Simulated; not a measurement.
# C2Rb2Pd, r2SCAN0: a self-consistent calculation at fixed positions

Program: an electronic-structure code (development build), plane waves with its own PAW datasets. The cell matches entry 1526412 of the Crystallography Open Database, at 1.044 times its volume per atom.

## Input

Lengths are in Å, energies in eV and positions fractional. Keys for the starting density, mixing and convergence are left out.

```yaml
crystal:
  lattice:
    - [2.717484, 4.706819, 0.0]
    - [-2.717484, 4.706819, 0.0]
    - [0.0, 0.0, 5.364674]
  atoms:
    - { symbol: C, position: [0.0, 0.0, 0.3809] }
    - { symbol: C, position: [0.0, 0.0, 0.6191] }
    - { symbol: Rb, position: [0.3333, 0.3334, 0.2775] }
    - { symbol: Rb, position: [0.6667, 0.6666, 0.7225] }
    - { symbol: Pd, position: [0.0, 0.0, 0.0] }
kpoints:
  mp_grid: { grid: [2, 2, 2], shift: [0, 0, 0] }
magnetization:
  spin_polarized: false
scf:
  occupations: { method: fermi_dirac }
hamiltonian:
  pseudopotentials: { kind: paw }
  xc: r2scan0
basis:
  ecutwfc: 500
```

## Result

The hybrid ran on the mesh above. Its free energy and density were then corrected to a 4×4×4 mesh, by adding the change that an r2SCAN run showed between the two meshes.

- Free energy: -14043.4710 eV per cell, -2808.6942 eV per atom (its zero depends on the PAW datasets)
- Valence electrons: 44
- k-points at the start of the run: 6
- Spin: not polarised

Electrons near each atom are the smooth valence density's integral over a sphere (radii in Å: C 1.06, Rb 1.40, Pd 1.40). The spheres may overlap, only waves up to 11 Å⁻¹ are summed, and the values aren't ionic charges.

| Atom | Electrons |
|---|---|
| C 1 | 4.20 |
| C 2 | 4.20 |
| Rb 3 | 7.47 |
| Rb 4 | 7.47 |
| Pd 5 | 17.55 |

Long-wave Fourier components of the smooth valence density, as its integral over the cell times exp(-iG·r), in electrons:

| h k l | d, Å | Re | Im |
|---|---|---|---|
| 0 0 1 | 5.365 | 8.31 | 0.00 |
| 0 1 0 | 4.707 | 15.5 | 0.00 |
| 1 1 0 | 4.707 | 15.5 | 0.00 |
| 1 0 0 | 4.707 | 15.5 | 0.00 |
| 0 1 1 | 3.538 | 1.37 | 0.00 |
| 0 1 -1 | 3.538 | 18.6 | 0.00 |
| 1 0 1 | 3.538 | 1.37 | 0.00 |
| 1 0 -1 | 3.538 | 18.6 | 0.00 |
| 1 1 1 | 3.538 | 18.6 | 0.00 |
| 1 1 -1 | 3.538 | 1.37 | 0.00 |
| 1 -1 0 | 2.717 | 21.9 | 0.00 |
| 1 2 0 | 2.717 | 21.9 | 0.00 |
| 2 1 0 | 2.717 | 21.9 | 0.00 |
| 0 0 2 | 2.682 | 4.32 | 0.00 |

This state isn't known to be the ground state.
